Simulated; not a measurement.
# Cr2CaOsO6, PBE: a self-consistent calculation at fixed positions

Program: an electronic-structure code (development build), plane waves with its own PAW datasets. The cell is a known structure type with other elements put in, then strained and with its atoms displaced. It was generated, and needn't be a real material.

## Input

Lengths are in Å, energies in eV and positions fractional. Keys for the starting density, mixing and convergence are left out.

```yaml
crystal:
  lattice:
    - [0.111323, 3.884549, 3.62259]
    - [3.671381, 0.181183, 3.552731]
    - [3.833933, 3.977241, 0.018631]
  atoms:
    - { symbol: Cr, position: [0.246947, 0.252399, 0.244322] }
    - { symbol: Cr, position: [0.752416, 0.749186, 0.750663] }
    - { symbol: Ca, position: [0.50126, 0.502227, 0.500254] }
    - { symbol: Os, position: [3.2e-05, 0.999879, 0.000642] }
    - { symbol: O, position: [0.769232, 0.233704, 0.227149] }
    - { symbol: O, position: [0.231672, 0.77269, 0.229465] }
    - { symbol: O, position: [0.236015, 0.758373, 0.769842] }
    - { symbol: O, position: [0.765777, 0.237678, 0.765376] }
    - { symbol: O, position: [0.236554, 0.229292, 0.756927] }
    - { symbol: O, position: [0.768679, 0.766269, 0.233764] }
kpoints:
  mp_grid: { grid: [4, 5, 4], shift: [0.5, 0.0, 0.0] }
magnetization:
  spin_polarized: false
scf:
  occupations: { method: fermi_dirac }
  lower_state_search: "off"
hamiltonian:
  pseudopotentials: { kind: paw }
  xc: pbe
basis:
  ecutwfc: 420
```

## Result

- Free energy: -23345.0503 eV per cell, -2334.5050 eV per atom (its zero depends on the PAW datasets)
- Energy extrapolated to zero smearing: -23344.7392 eV per cell
- Valence electrons: 90
- k-points at the start of the run: 40
- Spin: not polarised

Electrons near each atom are the smooth valence density's integral over a sphere (radii in Å: Cr 1.40, Ca 1.40, Os 1.40, O 0.95). The spheres may overlap, only waves up to 11 Å⁻¹ are summed, and the values aren't ionic charges.

| Atom | Electrons |
|---|---|
| Cr 1 | 12.68 |
| Cr 2 | 12.68 |
| Ca 3 | 10.24 |
| Os 4 | 18.83 |
| O 5 | 5.96 |
| O 6 | 5.86 |
| O 7 | 5.92 |
| O 8 | 5.83 |
| O 9 | 6.03 |
| O 10 | 6.05 |

Long-wave Fourier components of the smooth valence density, as its integral over the cell times exp(-iG·r), in electrons:

| h k l | d, Å | Re | Im |
|---|---|---|---|
| 1 1 1 | 4.384 | 7.39 | 0.19 |
| 0 0 1 | 4.357 | 7.99 | 0.04 |
| 1 0 0 | 4.225 | 7.74 | 0.02 |
| 0 1 0 | 4.117 | 6.94 | 0.11 |
| 1 0 1 | 3.832 | 6.84 | -0.67 |
| 0 1 1 | 3.689 | 6.57 | -0.43 |
| 1 1 0 | 3.577 | 6.43 | -0.21 |
| 1 1 2 | 2.760 | 23.1 | 0.50 |
| 2 1 1 | 2.648 | 22.3 | 0.00 |
| 1 0 -1 | 2.588 | 21.7 | 0.27 |
| 0 1 -1 | 2.583 | 21.7 | 0.25 |
| 1 -1 0 | 2.566 | 21.6 | -0.09 |
| 1 2 1 | 2.549 | 21.4 | -1.05 |
| 2 1 2 | 2.349 | 3.07 | 0.15 |

This state isn't known to be the ground state.
